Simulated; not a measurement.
# S4CrZn2H, a composed functional: a self-consistent calculation at fixed positions

Program: an electronic-structure code (development build), plane waves with its own PAW datasets. The cell is a crystal's, with a point defect. It was generated, and needn't be a real material.

## Input

Lengths are in Å, energies in eV and positions fractional. Keys for the starting density, mixing and convergence are left out.

```yaml
crystal:
  lattice:
    - [0.04477, 3.181458, -0.027156]
    - [3.678904, -1.582481, 5.261161]
    - [2.99908, 0.081974, -5.368474]
  atoms:
    - { symbol: S, position: [0.693254, 0.277891, 0.96008] }
    - { symbol: S, position: [0.420378, 0.725876, 0.049278] }
    - { symbol: Cr, position: [0.032848, 0.014157, 0.021223] }
    - { symbol: S, position: [0.933868, 0.775433, 0.542448] }
    - { symbol: S, position: [0.036787, 0.227894, 0.452611] }
    - { symbol: Zn, position: [0.226685, 0.514076, 0.338228] }
    - { symbol: Zn, position: [0.735335, 0.475732, 0.671899] }
    - { symbol: H, position: [0.477937, 0.962671, 0.438501] }
kpoints:
  mp_grid: { grid: [6, 3, 3], shift: [0.0, 0.5, 0.5] }
magnetization:
  spin_polarized: false
scf:
  occupations: { method: fermi_dirac, width: 0.0291 }
  lower_state_search: "off"
hamiltonian:
  pseudopotentials: { kind: paw }
  xc:
    exchange: { pbe: { weight: 1.0, kappa: 1.205, mu: 0.242 } }
    correlation: pbe
basis:
  ecutwfc: 420
```

## Result

- Free energy: -13705.0833 eV per cell, -1713.1354 eV per atom (its zero depends on the PAW datasets)
- Energy extrapolated to zero smearing: -13705.0734 eV per cell
- Valence electrons: 63
- k-points at the start of the run: 28
- Spin: not polarised

Electrons near each atom are the smooth valence density's integral over a sphere (radii in Å: S 1.32, Cr 1.40, Zn 1.40, H 0.66). The spheres may overlap, only waves up to 11 Å⁻¹ are summed, and the values aren't ionic charges.

| Atom | Electrons |
|---|---|
| S 1 | 5.33 |
| S 2 | 5.30 |
| Cr 3 | 13.22 |
| S 4 | 5.53 |
| S 5 | 5.65 |
| Zn 6 | 11.83 |
| Zn 7 | 11.74 |
| H 8 | 0.47 |

Long-wave Fourier components of the smooth valence density, as its integral over the cell times exp(-iG·r), in electrons:

| h k l | d, Å | Re | Im |
|---|---|---|---|
| 0 1 0 | 5.790 | -8.14 | -1.56 |
| 0 0 1 | 5.543 | 0.72 | -2.01 |
| 0 1 -1 | 5.313 | 16.6 | 1.04 |
| 0 1 1 | 3.346 | 18.0 | -2.61 |
| 0 2 -1 | 3.195 | 5.28 | -1.18 |
| 1 0 0 | 3.079 | 11.0 | -0.21 |
| 0 1 -2 | 3.070 | 14.2 | 2.27 |
| 1 -1 0 | 3.054 | 5.42 | 0.17 |
| 0 2 0 | 2.895 | 15.9 | -0.14 |
| 1 -1 1 | 2.855 | 21.8 | -0.62 |
| 1 0 -1 | 2.793 | 17.3 | 1.70 |
| 0 0 2 | 2.772 | 8.58 | -1.56 |
| 0 2 -2 | 2.656 | -8.37 | -0.66 |
| 1 0 1 | 2.600 | -12.1 | -2.93 |

This state isn't known to be the ground state.
